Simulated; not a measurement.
# Y3SnPd8Ga8, PBE: a self-consistent calculation at fixed positions

Program: an electronic-structure code (development build), plane waves with its own PAW datasets. The cell is a crystal's, with a point defect. It was generated, and needn't be a real material.

## Input

Lengths are in Å, energies in eV and positions fractional. Keys for the starting density, mixing and convergence are left out.

```yaml
crystal:
  lattice:
    - [-2.115802, 2.000874, 5.094802]
    - [6.726725, 2.072225, 5.223878]
    - [2.187153, 6.546032, -5.292652]
  atoms:
    - { symbol: "Y", position: [0.03053, 0.002951, 0.98493] }
    - { symbol: "Y", position: [0.523332, 0.496938, 0.032979] }
    - { symbol: Sn, position: [0.539612, 0.963424, 0.492822] }
    - { symbol: "Y", position: [0.988552, 0.502605, 0.507038] }
    - { symbol: Pd, position: [0.985686, 0.141063, 0.607696] }
    - { symbol: Pd, position: [0.480226, 0.6076, 0.63878] }
    - { symbol: Pd, position: [0.514462, 0.110922, 0.131813] }
    - { symbol: Pd, position: [0.012938, 0.616435, 0.122516] }
    - { symbol: Pd, position: [0.994417, 0.397475, 0.891893] }
    - { symbol: Pd, position: [0.465393, 0.892896, 0.875631] }
    - { symbol: Pd, position: [0.485609, 0.390575, 0.348424] }
    - { symbol: Pd, position: [0.986918, 0.898414, 0.391176] }
    - { symbol: Ga, position: [0.889279, 0.185819, 0.294435] }
    - { symbol: Ga, position: [0.376758, 0.668989, 0.348646] }
    - { symbol: Ga, position: [0.37389, 0.211707, 0.806975] }
    - { symbol: Ga, position: [0.882067, 0.676014, 0.808657] }
    - { symbol: Ga, position: [0.113837, 0.325278, 0.196877] }
    - { symbol: Ga, position: [0.591966, 0.825637, 0.185614] }
    - { symbol: Ga, position: [0.614926, 0.324866, 0.697406] }
    - { symbol: Ga, position: [0.124989, 0.7943, 0.698237] }
kpoints:
  mp_grid: { grid: [4, 3, 3], shift: [0.0, 0.0, 0.5] }
magnetization:
  spin_polarized: false
scf:
  occupations: { method: gaussian, width: 0.0658 }
  lower_state_search: "off"
hamiltonian:
  pseudopotentials: { kind: paw }
  xc: pbe
basis:
  ecutwfc: 420
```

## Result

- Free energy: -103628.0788 eV per cell, -5181.4039 eV per atom (its zero depends on the PAW datasets)
- Energy extrapolated to zero smearing: -103628.0670 eV per cell
- Valence electrons: 295
- k-points at the start of the run: 19
- Spin: not polarised

Electrons near each atom are the smooth valence density's integral over a sphere (radii in Å: Y 1.40, Sn 1.40, Pd 1.40, Ga 1.40). The spheres may overlap, only waves up to 11 Å⁻¹ are summed, and the values aren't ionic charges.

| Atom | Electrons |
|---|---|
| Y 1 | 8.70 |
| Y 2 | 8.72 |
| Sn 3 | 12.06 |
| Y 4 | 8.73 |
| Pd 5 | 17.24 |
| Pd 6 | 17.51 |
| Pd 7 | 17.35 |
| Pd 8 | 17.38 |
| Pd 9 | 17.45 |
| Pd 10 | 17.29 |
| Pd 11 | 17.43 |
| Pd 12 | 17.34 |
| Ga 13 | 12.30 |
| Ga 14 | 12.35 |
| Ga 15 | 12.09 |
| Ga 16 | 12.28 |
| Ga 17 | 12.40 |
| Ga 18 | 12.19 |
| Ga 19 | 12.27 |
| Ga 20 | 12.30 |

Long-wave Fourier components of the smooth valence density, as its integral over the cell times exp(-iG·r), in electrons:

| h k l | d, Å | Re | Im |
|---|---|---|---|
| 0 1 0 | 8.217 | -5.01 | -0.32 |
| 0 0 1 | 8.025 | -2.43 | -2.32 |
| 0 1 1 | 6.196 | -9.95 | -7.25 |
| 0 1 -1 | 5.374 | 0.76 | -0.30 |
| 1 0 -1 | 5.359 | -1.63 | -5.57 |
| 1 1 0 | 5.247 | 0.60 | 0.67 |
| 1 1 -1 | 5.171 | -82.0 | -4.98 |
| 1 0 0 | 5.128 | -2.90 | -3.16 |
| 0 2 0 | 4.109 | -7.40 | 4.70 |
| 1 -1 -1 | 4.020 | -49.5 | -11.3 |
| 0 0 2 | 4.013 | -28.7 | 0.47 |
| 1 0 -2 | 3.994 | 4.49 | 0.28 |
| 1 2 0 | 3.946 | -6.28 | -4.96 |
| 0 2 1 | 3.887 | 2.79 | -7.17 |

This state isn't known to be the ground state.
